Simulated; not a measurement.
# Ni5La, RPBE with spin-orbit coupling: a self-consistent calculation at fixed positions

Program: an electronic-structure code (development build), plane waves with its own PAW datasets. The cell matches entry 1537851 of the Crystallography Open Database, at 0.984 times its volume per atom.

## Input

Lengths are in Å, energies in eV and positions fractional. Keys for the starting density, mixing and convergence are left out.

```yaml
crystal:
  lattice:
    - [4.98447426, 0.0, 0.0]
    - [-2.49223713, 4.31668201, 0.0]
    - [0.0, 0.0, 3.95416394]
  atoms:
    - { symbol: Ni, position: [0.3333, 0.6667, 0.0], spin: 2, spin_axis: [0.0, 0.0, 1.0] }
    - { symbol: Ni, position: [0.6666, 0.3333, 0.0], spin: 2, spin_axis: [0.0, 0.0, 1.0] }
    - { symbol: Ni, position: [0.5, 0.0, 0.5], spin: 2, spin_axis: [0.0, 0.0, 1.0] }
    - { symbol: Ni, position: [0.5, 0.5, 0.5], spin: 2, spin_axis: [0.0, 0.0, 1.0] }
    - { symbol: Ni, position: [0.0, 0.5, 0.5], spin: 2, spin_axis: [0.0, 0.0, 1.0] }
    - { symbol: La, position: [0.0, 0.0, 0.0] }
kpoints:
  mp_grid: { grid: [4, 4, 5], shift: [0.0, 0.0, 0.5] }
magnetization:
  noncollinear: true
  spin_orbit: true
scf:
  occupations: { method: fermi_dirac }
hamiltonian:
  pseudopotentials: { kind: paw_fr }
  xc: rpbe
basis:
  ecutwfc: 420
```

## Result

- Free energy: -35491.9980 eV per cell, -5915.3330 eV per atom (its zero depends on the PAW datasets)
- Energy extrapolated to zero smearing: -35491.8791 eV per cell
- Valence electrons: 101
- k-points at the start of the run: 30
- Spin: spinor wavefunctions
- Total spin moment of the cell: about (0.0, 0.0, 0.7) μB

Electrons near each atom are the smooth valence density's integral over a sphere (radii in Å: Ni 1.38, La 1.40). The spheres may overlap, only waves up to 11 Å⁻¹ are summed, and the values aren't ionic charges. The spin moments are the program's own, under a smooth weight round each atom that overlaps its neighbours', so an atom can show some of a neighbour's spin and they needn't add up to the total.

| Atom | Electrons | Spin moment (x, y, z), μB |
|---|---|---|
| Ni 1 | 17.87 | 0.00, 0.00, 0.13 |
| Ni 2 | 17.87 | 0.00, 0.00, 0.13 |
| Ni 3 | 17.87 | 0.00, 0.00, 0.16 |
| Ni 4 | 17.87 | 0.00, 0.00, 0.16 |
| Ni 5 | 17.87 | 0.00, 0.00, 0.16 |
| La 6 | 8.39 | 0.00, 0.00, -0.02 |

Long-wave Fourier components of the smooth valence density, as its integral over the cell times exp(-iG·r), in electrons:

| h k l | d, Å | Re | Im |
|---|---|---|---|
| 0 1 0 | 4.317 | -24.7 | 0.00 |
| 1 0 0 | 4.317 | -24.7 | 0.00 |
| 1 -1 0 | 4.317 | -24.7 | 0.00 |
| 0 0 1 | 3.954 | -9.16 | 0.00 |
| 0 1 1 | 2.916 | 3.84 | 0.00 |
| 0 1 -1 | 2.916 | 3.84 | 0.00 |
| 1 0 1 | 2.916 | 3.83 | 0.00 |
| 1 0 -1 | 2.916 | 3.83 | 0.00 |
| 1 -1 1 | 2.916 | 3.83 | 0.00 |
| 1 -1 -1 | 2.916 | 3.83 | 0.00 |
| 1 1 0 | 2.492 | 14.9 | 0.01 |
| 1 -2 0 | 2.492 | 14.9 | 0.01 |
| 2 -1 0 | 2.492 | 14.9 | 0.02 |
| 0 2 0 | 2.158 | 24.0 | 0.00 |

This state isn't known to be the ground state.
